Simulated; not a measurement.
# AlAg2ScCu5Zr, BLYP: a self-consistent calculation at fixed positions

Program: an electronic-structure code (development build), plane waves with its own PAW datasets. The cell is a stack of two films. It was generated, and needn't be a real material.

## Input

Lengths are in Å, energies in eV and positions fractional. Keys for the starting density, mixing and convergence are left out.

```yaml
crystal:
  lattice:
    - [4.951774, -0.049174, 0.120157]
    - [2.433301, 4.259193, 0.166843]
    - [0.216879, 0.222518, 8.659688]
  atoms:
    - { symbol: Al, position: [0.836727, 0.646558, 0.256626], spin: 0.0 }
    - { symbol: Ag, position: [0.247685, 0.00095, 0.394747], spin: 0.0 }
    - { symbol: Ag, position: [0.470554, 0.380269, 0.158446], spin: 0.0 }
    - { symbol: Sc, position: [0.129659, 0.00952, 0.051208], spin: 0.0 }
    - { symbol: Cu, position: [0.761595, 0.22127, 0.82404], spin: 1.0 }
    - { symbol: Cu, position: [0.833098, 0.462362, 0.549182], spin: 1.0 }
    - { symbol: Cu, position: [0.347227, 0.497813, 0.539142], spin: 1.0 }
    - { symbol: Cu, position: [0.05147, 0.579614, 0.7869], spin: 1.0 }
    - { symbol: Cu, position: [0.852225, 0.974286, 0.558191], spin: 1.0 }
    - { symbol: Zr, position: [0.412993, 0.903673, 0.737517], spin: 0.0 }
kpoints:
  mp_grid: { grid: [4, 4, 2], shift: [0.5, 0.5, 0.5] }
magnetization:
  spin_polarized: true
scf:
  occupations: { method: gaussian, width: 0.0303 }
hamiltonian:
  pseudopotentials: { kind: paw }
  xc: blyp
basis:
  ecutwfc: 420
```

## Result

- Free energy: -55260.6570 eV per cell, -5526.0657 eV per atom (its zero depends on the PAW datasets)
- Energy extrapolated to zero smearing: -55260.6548 eV per cell
- Valence electrons: 159
- k-points at the start of the run: 16
- Spin: collinear, with every site's spin moment under 0.01 μB

Electrons near each atom are the smooth valence density's integral over a sphere (radii in Å: Al 1.40, Ag 1.40, Sc 1.40, Cu 1.40, Zr 1.40). The spheres may overlap, only waves up to 11 Å⁻¹ are summed, and the values aren't ionic charges.

| Atom | Electrons |
|---|---|
| Al 1 | 1.85 |
| Ag 2 | 18.23 |
| Ag 3 | 18.04 |
| Sc 4 | 9.47 |
| Cu 5 | 18.52 |
| Cu 6 | 18.83 |
| Cu 7 | 18.70 |
| Cu 8 | 18.54 |
| Cu 9 | 18.84 |
| Zr 10 | 9.96 |

Long-wave Fourier components of the smooth valence density, as its integral over the cell times exp(-iG·r), in electrons:

| h k l | d, Å | Re | Im |
|---|---|---|---|
| 0 0 1 | 8.643 | -35.7 | 29.8 |
| 1 0 0 | 4.323 | 9.90 | -1.90 |
| 0 0 2 | 4.322 | 10.2 | -12.9 |
| 0 1 0 | 4.279 | -9.76 | -15.1 |
| 1 1 0 | 4.243 | 27.2 | 9.68 |
| 1 1 1 | 3.916 | -7.92 | 1.32 |
| 0 1 1 | 3.916 | -2.27 | -19.9 |
| 1 0 1 | 3.895 | -29.4 | 21.6 |
| 1 0 -1 | 3.839 | 16.9 | -24.2 |
| 0 1 -1 | 3.759 | 7.97 | -0.34 |
| 1 1 -1 | 3.710 | 13.5 | 8.66 |
| 1 1 2 | 3.137 | 31.2 | -15.4 |
| 0 1 2 | 3.122 | 4.03 | 19.0 |
| 1 0 2 | 3.084 | 12.4 | 11.7 |

This state isn't known to be the ground state.
